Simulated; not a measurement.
# MgInF5, PBE: a self-consistent calculation at fixed positions

Program: an electronic-structure code (development build), plane waves with its own PAW datasets. The cell is a known structure type with other elements put in, at an estimated volume, with no exact symmetry. It was generated, and needn't be a real material.

## Input

Lengths are in Å, energies in eV and positions fractional. Keys for the starting density, mixing and convergence are left out.

```yaml
crystal:
  lattice:
    - [0.06102297, -0.08588336, 3.92390976]
    - [3.78793639, -3.2938905, 2.09875699]
    - [3.85625173, 3.44741464, -1.97357661]
  atoms:
    - { symbol: Mg, position: [0.0209, 0.996081, 0.001214] }
    - { symbol: In, position: [0.991405, 0.501088, 0.488619] }
    - { symbol: F, position: [0.988129, 0.734213, 0.740125] }
    - { symbol: F, position: [0.011436, 0.259567, 0.259954] }
    - { symbol: F, position: [0.49902, 0.521551, 0.495992] }
    - { symbol: F, position: [0.677037, 0.795568, 0.185687] }
    - { symbol: F, position: [0.267616, 0.232119, 0.787899] }
kpoints:
  mp_grid: { grid: [5, 4, 4], shift: [0.5, 0.0, 0.0] }
magnetization:
  spin_polarized: false
scf:
  occupations: { method: fermi_dirac, width: 0.0125 }
  lower_state_search: "off"
hamiltonian:
  pseudopotentials: { kind: paw }
  xc: pbe
basis:
  ecutwfc: 420
```

## Result

- Free energy: -11566.8701 eV per cell, -1652.4100 eV per atom (its zero depends on the PAW datasets)
- Energy extrapolated to zero smearing: -11566.8701 eV per cell
- Valence electrons: 58
- k-points at the start of the run: 42
- Spin: not polarised

Electrons near each atom are the smooth valence density's integral over a sphere (radii in Å: Mg 1.40, In 1.40, F 0.96). The spheres may overlap, only waves up to 11 Å⁻¹ are summed, and the values aren't ionic charges.

| Atom | Electrons |
|---|---|
| Mg 1 | 8.93 |
| In 2 | 12.99 |
| F 3 | 6.82 |
| F 4 | 6.86 |
| F 5 | 6.84 |
| F 6 | 6.75 |
| F 7 | 6.78 |

Long-wave Fourier components of the smooth valence density, as its integral over the cell times exp(-iG·r), in electrons:

| h k l | d, Å | Re | Im |
|---|---|---|---|
| 0 0 1 | 5.117 | -5.08 | -0.59 |
| 0 1 0 | 4.916 | -6.71 | 0.93 |
| 0 1 1 | 3.818 | 22.4 | -0.25 |
| 1 1 0 | 3.535 | -8.83 | -3.05 |
| 1 1 -1 | 3.445 | 18.8 | 0.20 |
| 1 0 -1 | 3.441 | -6.74 | -1.97 |
| 0 1 -1 | 3.323 | 22.8 | 0.61 |
| 1 0 0 | 3.311 | 17.8 | -1.13 |
| 1 2 0 | 2.568 | -2.65 | 0.64 |
| 1 1 1 | 2.564 | -5.68 | -0.34 |
| 0 0 2 | 2.559 | 0.21 | -0.23 |
| 1 0 -2 | 2.547 | -5.43 | -1.18 |
| 1 1 -2 | 2.463 | 13.5 | -1.50 |
| 0 2 0 | 2.458 | -0.96 | 0.12 |

This state isn't known to be the ground state.
